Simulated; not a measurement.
# AgCrSe2, a composed functional: a self-consistent calculation at fixed positions

Program: an electronic-structure code (development build), plane waves with its own PAW datasets. The cell matches entry 9012117 of the Crystallography Open Database, at 1.017 times its volume per atom.

## Input

Lengths are in Å, energies in eV and positions fractional. Keys for the starting density, mixing and convergence are left out.

```yaml
crystal:
  lattice:
    - [1.850938, 3.205915, 0.0]
    - [-1.850938, 3.205915, 0.0]
    - [-1.850938, 1.068635, 7.110288]
  atoms:
    - { symbol: Ag, position: [0.1529, 0.6942, 0.4587] }
    - { symbol: Cr, position: [0.0, 0.0, 0.0], spin: 3.0 }
    - { symbol: Se, position: [0.2694, 0.4612, 0.8082] }
    - { symbol: Se, position: [0.7335, 0.533, 0.2005] }
kpoints:
  mp_grid: { grid: [3, 4, 2], shift: [0, 0, 0] }
magnetization:
  spin_polarized: true
scf:
  occupations: { method: cold, width: 0.032 }
hamiltonian:
  pseudopotentials: { kind: paw }
  xc:
    exchange: pbe
    correlation: pbe
    exx: { coeff: 0.413, omega: 0.117 }
basis:
  ecutwfc: 420
```

## Result

The hybrid ran on the mesh above. Its free energy and density were then corrected to a 6×6×3 mesh, by adding the change that a PBE run showed between the two meshes.

- Free energy: -21918.4044 eV per cell, -5479.6011 eV per atom (its zero depends on the PAW datasets)
- Valence electrons: 65
- Spin: collinear
- Total spin moment of the cell: about 3.0 μB

Electrons near each atom are the smooth valence density's integral over a sphere (radii in Å: Ag 1.40, Cr 1.40, Se 1.40). The spheres may overlap, only waves up to 11 Å⁻¹ are summed, and the values aren't ionic charges. The spin moments are the program's own, from other spheres that don't overlap.

| Atom | Electrons | Spin moment, μB |
|---|---|---|
| Ag 1 | 17.99 | -0.01 |
| Cr 2 | 13.16 | 3.08 |
| Se 3 | 15.22 | -0.15 |
| Se 4 | 15.20 | -0.11 |

Long-wave Fourier components of the smooth valence density, as its integral over the cell times exp(-iG·r), in electrons:

| h k l | d, Å | Re | Im |
|---|---|---|---|
| 0 0 1 | 7.110 | 5.71 | -4.73 |
| 0 0 2 | 3.555 | 3.72 | 8.01 |
| 1 0 0 | 3.170 | 14.6 | -10.8 |
| 1 1 0 | 3.170 | 14.6 | 10.8 |
| 0 1 1 | 3.170 | 14.6 | -10.8 |
| 1 0 -1 | 3.070 | -16.6 | 11.7 |
| 1 1 1 | 3.070 | -16.6 | -11.7 |
| 0 1 0 | 3.070 | -16.6 | 11.7 |
| 1 1 -1 | 2.748 | 18.1 | -6.99 |
| 0 1 2 | 2.748 | 18.1 | 6.99 |
| 1 0 1 | 2.748 | 18.1 | 6.99 |
| 0 1 -1 | 2.563 | -1.08 | -11.6 |
| 1 0 -2 | 2.563 | -1.08 | -11.6 |
| 1 1 2 | 2.563 | -1.08 | 11.6 |

This state isn't known to be the ground state.
